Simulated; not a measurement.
# Pt4Ba4, a composed functional: a self-consistent calculation at fixed positions

Program: an electronic-structure code (development build), plane waves with its own PAW datasets. The cell is strained, with displaced atoms. It was generated, and needn't be a real material.

## Input

Lengths are in Å, energies in eV and positions fractional. Keys for the starting density, mixing and convergence are left out.

```yaml
crystal:
  lattice:
    - [7.712608, 4.316057, -0.091889]
    - [-2.538207, 4.259485, 0.101146]
    - [-0.103445, 0.065452, 5.517733]
  atoms:
    - { symbol: Pt, position: [0.010467, 0.011045, 0.986137] }
    - { symbol: Pt, position: [0.529348, 0.456813, 0.050868] }
    - { symbol: Pt, position: [0.990116, 0.007071, 0.503936] }
    - { symbol: Pt, position: [0.500518, 0.427228, 0.449752] }
    - { symbol: Ba, position: [0.180284, 0.521525, 0.264164] }
    - { symbol: Ba, position: [0.662052, 0.01643, 0.277482] }
    - { symbol: Ba, position: [0.31989, 0.961165, 0.712864] }
    - { symbol: Ba, position: [0.830707, 0.428313, 0.77237] }
kpoints:
  mp_grid: { grid: [1, 3, 2], shift: [0, 0, 0] }
magnetization:
  spin_polarized: false
scf:
  occupations: { method: fermi_dirac, width: 0.0405 }
hamiltonian:
  pseudopotentials: { kind: paw }
  xc:
    exchange: pbe
    correlation: pbe
    exx: [{ coeff: 0.155, omega: 0.866 }, { coeff: 0.037 }]
basis:
  ecutwfc: 420
```

## Result

The hybrid ran on the mesh above. Its free energy and density were then corrected to a 2×4×3 mesh, by adding the change that a PBE run showed between the two meshes.

- Free energy: -73908.0605 eV per cell, -9238.5076 eV per atom (its zero depends on the PAW datasets)
- Valence electrons: 112
- k-points at the start of the run: 4
- Spin: not polarised

Electrons near each atom are the smooth valence density's integral over a sphere (radii in Å: Pt 1.40, Ba 1.40). The spheres may overlap, only waves up to 11 Å⁻¹ are summed, and the values aren't ionic charges.

| Atom | Electrons |
|---|---|
| Pt 1 | 17.01 |
| Pt 2 | 17.32 |
| Pt 3 | 17.01 |
| Pt 4 | 17.38 |
| Ba 5 | 7.42 |
| Ba 6 | 7.55 |
| Ba 7 | 7.41 |
| Ba 8 | 7.46 |

Long-wave Fourier components of the smooth valence density, as the integral over the cell of the density times exp(-iG·r), in electrons:

| h k l | d, Å | Re | Im |
|---|---|---|---|
| 1 0 0 | 8.834 | -0.09 | 2.40 |
| 0 0 1 | 5.513 | -2.50 | -8.00 |
| 0 1 0 | 4.954 | 2.55 | -13.4 |
| 1 0 -1 | 4.720 | 0.93 | -9.33 |
| 1 0 1 | 4.636 | 2.15 | 13.8 |
| 2 0 0 | 4.417 | 42.9 | -5.64 |
| 1 -1 0 | 4.370 | 39.0 | -9.39 |
| 1 1 0 | 4.272 | 49.0 | 5.04 |
| 0 1 1 | 3.760 | -4.65 | 10.5 |
| 0 1 -1 | 3.614 | -1.17 | -7.68 |
| 1 -1 -1 | 3.502 | -8.67 | 5.04 |
| 2 0 -1 | 3.481 | 15.5 | -0.36 |
| 1 1 1 | 3.418 | 19.8 | -10.4 |
| 2 0 1 | 3.414 | -15.0 | -12.8 |

This state isn't known to be the ground state.
